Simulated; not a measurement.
# ReBa2O6Ca, PBE: a self-consistent calculation at fixed positions

Program: an electronic-structure code (development build), plane waves with its own PAW datasets. The cell is strained, with displaced atoms. It was generated, and needn't be a real material.

## Input

Lengths are in Å, energies in eV and positions fractional. Keys for the starting density, mixing and convergence are left out.

```yaml
crystal:
  lattice:
    - [0.002149, 5.916225, 0.004104]
    - [5.922311, 0.002149, -0.021595]
    - [2.977567, 2.956272, -4.209071]
  atoms:
    - { symbol: Re, position: [0.98819, 0.969976, 0.013124] }
    - { symbol: Ba, position: [0.736618, 0.257661, 0.488129] }
    - { symbol: Ba, position: [0.314141, 0.779848, 0.434968] }
    - { symbol: O, position: [0.278848, 0.243635, 0.031387] }
    - { symbol: O, position: [0.213834, 0.773917, 0.968202] }
    - { symbol: O, position: [0.749005, 0.776916, 0.015054] }
    - { symbol: O, position: [0.746524, 0.273494, 0.048124] }
    - { symbol: O, position: [0.171442, 0.206871, 0.584082] }
    - { symbol: O, position: [0.748994, 0.760654, 0.485516] }
    - { symbol: Ca, position: [0.519445, 0.535662, 0.937323] }
kpoints:
  mp_grid: { grid: [4, 4, 4], shift: [0.0, 0.0, 0.5] }
magnetization:
  spin_polarized: false
scf:
  occupations: { method: fermi_dirac }
  lower_state_search: "off"
hamiltonian:
  pseudopotentials: { kind: paw }
  xc: pbe
basis:
  ecutwfc: 420
```

## Result

- Free energy: -27995.2823 eV per cell, -2799.5282 eV per atom (its zero depends on the PAW datasets)
- Energy extrapolated to zero smearing: -27995.1909 eV per cell
- Valence electrons: 81
- k-points at the start of the run: 32
- Spin: not polarised

Electrons near each atom are the smooth valence density's integral over a sphere (radii in Å: Re 1.40, Ba 1.40, O 0.95, Ca 1.40). The spheres may overlap, only waves up to 11 Å⁻¹ are summed, and the values aren't ionic charges.

| Atom | Electrons |
|---|---|
| Re 1 | 14.73 |
| Ba 2 | 7.39 |
| Ba 3 | 7.41 |
| O 4 | 5.66 |
| O 5 | 5.80 |
| O 6 | 5.79 |
| O 7 | 5.62 |
| O 8 | 5.72 |
| O 9 | 5.77 |
| Ca 10 | 9.59 |

Long-wave Fourier components of the smooth valence density, as the integral over the cell of the density times exp(-iG·r), in electrons:

| h k l | d, Å | Re | Im |
|---|---|---|---|
| 0 1 1 | 4.857 | 4.24 | -0.05 |
| 1 0 0 | 4.840 | 3.25 | 3.20 |
| 1 0 1 | 4.834 | 7.79 | -1.43 |
| 0 1 0 | 4.824 | 7.40 | 3.58 |
| 0 0 1 | 4.200 | 17.5 | -0.64 |
| 1 1 1 | 4.187 | 16.7 | 6.34 |
| 1 -1 0 | 4.184 | 17.4 | -1.56 |
| 1 -1 -1 | 2.973 | 12.2 | -8.45 |
| 1 1 2 | 2.972 | 10.2 | 8.25 |
| 0 2 1 | 2.961 | 12.2 | 7.32 |
| 1 1 0 | 2.959 | 11.4 | -3.32 |
| 2 0 1 | 2.958 | 12.1 | 4.54 |
| 1 -1 1 | 2.955 | 10.9 | -0.24 |
| 0 1 2 | 2.539 | -5.72 | -0.72 |

This state isn't known to be the ground state.
